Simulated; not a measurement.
# F12Ag2Pd2, PBE: a self-consistent calculation at fixed positions

Program: an electronic-structure code (development build), plane waves with its own PAW datasets. The cell is strained, with displaced atoms. It was generated, and needn't be a real material.

## Input

Lengths are in Å, energies in eV and positions fractional. Keys for the starting density, mixing and convergence are left out.

```yaml
crystal:
  lattice:
    - [2.411737, 4.351582, -0.049142]
    - [-5.033542, 0.005716, 0.053171]
    - [-2.371411, -1.324058, 9.488963]
  atoms:
    - { symbol: F, position: [0.376868, 0.942633, 0.118997] }
    - { symbol: F, position: [0.628149, 0.073575, 0.83931] }
    - { symbol: F, position: [0.023531, 0.456969, 0.371499] }
    - { symbol: F, position: [0.952782, 0.526175, 0.644862] }
    - { symbol: Ag, position: [0.483289, 0.519177, 0.501386] }
    - { symbol: F, position: [0.717694, 0.850906, 0.349954] }
    - { symbol: F, position: [0.240822, 0.13131, 0.642501] }
    - { symbol: Ag, position: [0.006919, 0.008974, 0.983216] }
    - { symbol: F, position: [0.424043, 0.18606, 0.353519] }
    - { symbol: F, position: [0.537381, 0.798297, 0.62827] }
    - { symbol: F, position: [0.941846, 0.240856, 0.132839] }
    - { symbol: F, position: [0.041006, 0.719374, 0.866514] }
    - { symbol: F, position: [0.646625, 0.559168, 0.128363] }
    - { symbol: F, position: [0.285026, 0.443423, 0.8482] }
    - { symbol: Pd, position: [0.696024, 0.24, 0.250177] }
    - { symbol: Pd, position: [0.284059, 0.807835, 0.751319] }
kpoints:
  mp_grid: { grid: [4, 4, 2], shift: [0.0, 0.0, 0.0] }
magnetization:
  spin_polarized: false
scf:
  occupations: { method: fermi_dirac }
  lower_state_search: "off"
hamiltonian:
  pseudopotentials: { kind: paw }
  xc: pbe
basis:
  ecutwfc: 420
```

## Result

- Free energy: -38810.1223 eV per cell, -2425.6326 eV per atom (its zero depends on the PAW datasets)
- Energy extrapolated to zero smearing: -38809.9647 eV per cell
- Valence electrons: 158
- k-points at the start of the run: 20
- Spin: not polarised

Electrons near each atom are the smooth valence density's integral over a sphere (radii in Å: F 0.96, Ag 1.40, Pd 1.40). The spheres may overlap, only waves up to 11 Å⁻¹ are summed, and the values aren't ionic charges.

| Atom | Electrons |
|---|---|
| F 1 | 6.65 |
| F 2 | 6.78 |
| F 3 | 6.74 |
| F 4 | 6.71 |
| Ag 5 | 18.05 |
| F 6 | 6.68 |
| F 7 | 6.78 |
| Ag 8 | 17.87 |
| F 9 | 6.76 |
| F 10 | 6.72 |
| F 11 | 6.71 |
| F 12 | 6.86 |
| F 13 | 6.69 |
| F 14 | 6.74 |
| Pd 15 | 18.62 |
| Pd 16 | 19.45 |

Long-wave Fourier components of the smooth valence density, as its integral over the cell times exp(-iG·r), in electrons:

| h k l | d, Å | Re | Im |
|---|---|---|---|
| 0 0 1 | 9.456 | 0.45 | 3.57 |
| 0 0 2 | 4.728 | -11.1 | 1.98 |
| 0 1 0 | 4.351 | 4.83 | -0.51 |
| 1 0 0 | 4.309 | -9.85 | -3.66 |
| 1 -1 -1 | 4.258 | -0.69 | -1.71 |
| 0 1 1 | 4.210 | -2.16 | 1.22 |
| 1 0 -1 | 4.154 | -6.51 | -4.91 |
| 1 -1 0 | 4.130 | -6.83 | 0.13 |
| 0 1 -1 | 3.738 | 57.8 | -5.75 |
| 1 0 1 | 3.724 | 60.8 | 6.34 |
| 1 -1 -2 | 3.675 | 55.2 | 7.49 |
| 0 1 2 | 3.484 | -4.49 | 5.16 |
| 1 0 -2 | 3.441 | 6.29 | -7.84 |
| 1 -1 1 | 3.440 | -4.05 | -5.24 |

This state isn't known to be the ground state.
